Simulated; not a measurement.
# WFeBa2O6, PBE0: a self-consistent calculation at fixed positions

Program: an electronic-structure code (development build), plane waves with its own PAW datasets. The cell is strained, with displaced atoms. It was generated, and needn't be a real material.

## Input

Lengths are in Å, energies in eV and positions fractional. Keys for the starting density, mixing and convergence are left out.

```yaml
crystal:
  lattice:
    - [-2.855694, 2.980246, 4.033978]
    - [2.959752, -2.908516, 4.056875]
    - [2.818633, 2.871455, -3.983174]
  atoms:
    - { symbol: W, position: [0.004274, 0.971394, 0.993959] }
    - { symbol: Fe, position: [0.498629, 0.476769, 0.995255] }
    - { symbol: Ba, position: [0.769646, 0.248347, 0.480669] }
    - { symbol: Ba, position: [0.23985, 0.73886, 0.503241] }
    - { symbol: O, position: [0.276857, 0.233327, 0.501015] }
    - { symbol: O, position: [0.242808, 0.740056, 0.988116] }
    - { symbol: O, position: [0.751006, 0.773823, 0.501609] }
    - { symbol: O, position: [0.765213, 0.241835, 0.023941] }
    - { symbol: O, position: [0.273339, 0.249922, 0.032829] }
    - { symbol: O, position: [0.768167, 0.750685, 0.990086] }
kpoints:
  mp_grid: { grid: [2, 2, 3], shift: [0, 0, 0] }
magnetization:
  spin_polarized: false
scf:
  occupations: { method: fermi_dirac }
hamiltonian:
  pseudopotentials: { kind: paw }
  xc: pbe0
basis:
  ecutwfc: 420
```

## Result

The hybrid ran on the mesh above. Its free energy and density were then corrected to a 4×4×5 mesh, by adding the change that a PBE run showed between the two meshes.

- Free energy: -30180.0111 eV per cell, -3018.0011 eV per atom (its zero depends on the PAW datasets)
- Valence electrons: 86
- k-points at the start of the run: 8
- Spin: not polarised

Electrons near each atom are the smooth valence density's integral over a sphere (radii in Å: W 1.40, Fe 1.40, Ba 1.40, O 0.95). The spheres may overlap, only waves up to 11 Å⁻¹ are summed, and the values aren't ionic charges.

| Atom | Electrons |
|---|---|
| W 1 | 12.86 |
| Fe 2 | 15.73 |
| Ba 3 | 7.40 |
| Ba 4 | 7.37 |
| O 5 | 5.70 |
| O 6 | 5.73 |
| O 7 | 5.70 |
| O 8 | 5.70 |
| O 9 | 5.71 |
| O 10 | 5.78 |

Long-wave Fourier components of the smooth valence density, as its integral over the cell times exp(-iG·r), in electrons:

| h k l | d, Å | Re | Im |
|---|---|---|---|
| 1 0 0 | 4.781 | -2.59 | -0.38 |
| 0 1 0 | 4.759 | -2.49 | -0.40 |
| 0 1 -1 | 4.701 | -0.99 | -0.04 |
| 1 0 -1 | 4.644 | -3.80 | -0.37 |
| 1 -1 0 | 4.138 | 21.5 | -4.11 |
| 0 0 1 | 4.084 | 21.8 | -0.86 |
| 1 1 -1 | 4.044 | 22.1 | 3.39 |
| 1 -1 1 | 2.925 | 15.6 | -2.55 |
| 1 1 0 | 2.919 | 15.4 | 5.30 |
| 0 2 -1 | 2.901 | 14.6 | 3.02 |
| 1 -1 -1 | 2.888 | 15.0 | -3.87 |
| 2 0 -1 | 2.884 | 15.0 | -1.10 |
| 1 1 -2 | 2.830 | 14.8 | 2.68 |
| 2 -1 0 | 2.499 | -8.88 | 0.55 |

This state isn't known to be the ground state.
